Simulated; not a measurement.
# Sb2Rh2La2, PBEsol with spin-orbit coupling: a self-consistent calculation at fixed positions

Program: an electronic-structure code (development build), plane waves with its own PAW datasets. The cell is a known structure type with other elements put in, then strained and with its atoms displaced. It was generated, and needn't be a real material.

## Input

Lengths are in Å, energies in eV and positions fractional. Keys for the starting density, mixing and convergence are left out.

```yaml
crystal:
  lattice:
    - [0.069659, 4.314114, -0.017882]
    - [4.287336, 0.069659, 0.00868]
    - [2.163002, 2.223812, -8.062494]
  atoms:
    - { symbol: Sb, position: [0.995504, 0.027468, 0.014878] }
    - { symbol: Sb, position: [0.76753, 0.247633, 0.479196] }
    - { symbol: Rh, position: [0.173207, 0.143669, 0.669789] }
    - { symbol: Rh, position: [0.95202, 0.521827, 0.178045] }
    - { symbol: La, position: [0.625417, 0.498263, 0.826269] }
    - { symbol: La, position: [0.335349, 0.78188, 0.39224] }
kpoints:
  mp_grid: { grid: [4, 4, 3], shift: [0.5, 0.0, 0.0] }
magnetization:
  noncollinear: true
  spin_orbit: true
scf:
  occupations: { method: fermi_dirac }
hamiltonian:
  pseudopotentials: { kind: paw_fr }
  xc: pbesol
basis:
  ecutwfc: 420
```

## Result

- Free energy: -37838.6806 eV per cell, -6306.4468 eV per atom (its zero depends on the PAW datasets)
- Energy extrapolated to zero smearing: -37838.6101 eV per cell
- Valence electrons: 86
- k-points at the start of the run: 24
- Spin: spinor wavefunctions, with every site's spin moment under 0.01 μB

Electrons near each atom are the smooth valence density's integral over a sphere (radii in Å: Sb 1.40, Rh 1.40, La 1.40). The spheres may overlap, only waves up to 11 Å⁻¹ are summed, and the values aren't ionic charges.

| Atom | Electrons |
|---|---|
| Sb 1 | 13.50 |
| Sb 2 | 13.50 |
| Rh 3 | 16.33 |
| Rh 4 | 16.53 |
| La 5 | 8.21 |
| La 6 | 8.28 |

Long-wave Fourier components of the smooth valence density, as its integral over the cell times exp(-iG·r), in electrons:

| h k l | d, Å | Re | Im |
|---|---|---|---|
| 0 0 1 | 8.058 | -3.66 | -1.05 |
| 1 0 1 | 4.174 | 21.0 | -6.13 |
| 1 0 0 | 4.157 | 23.6 | 2.63 |
| 0 1 0 | 4.146 | 1.18 | -15.6 |
| 0 1 1 | 4.137 | 10.3 | 21.9 |
| 0 0 2 | 4.029 | 4.11 | -9.78 |
| 1 0 2 | 3.376 | -5.14 | -9.94 |
| 0 1 -1 | 3.357 | -13.3 | -1.68 |
| 1 0 -1 | 3.349 | 3.25 | 9.73 |
| 0 1 2 | 3.343 | 7.00 | -7.72 |
| 1 1 1 | 3.090 | 4.18 | 8.95 |
| 1 -1 0 | 2.992 | -0.25 | -5.18 |
| 1 1 2 | 2.888 | 19.5 | 22.1 |
| 1 1 0 | 2.883 | 7.98 | -18.3 |

This state isn't known to be the ground state.
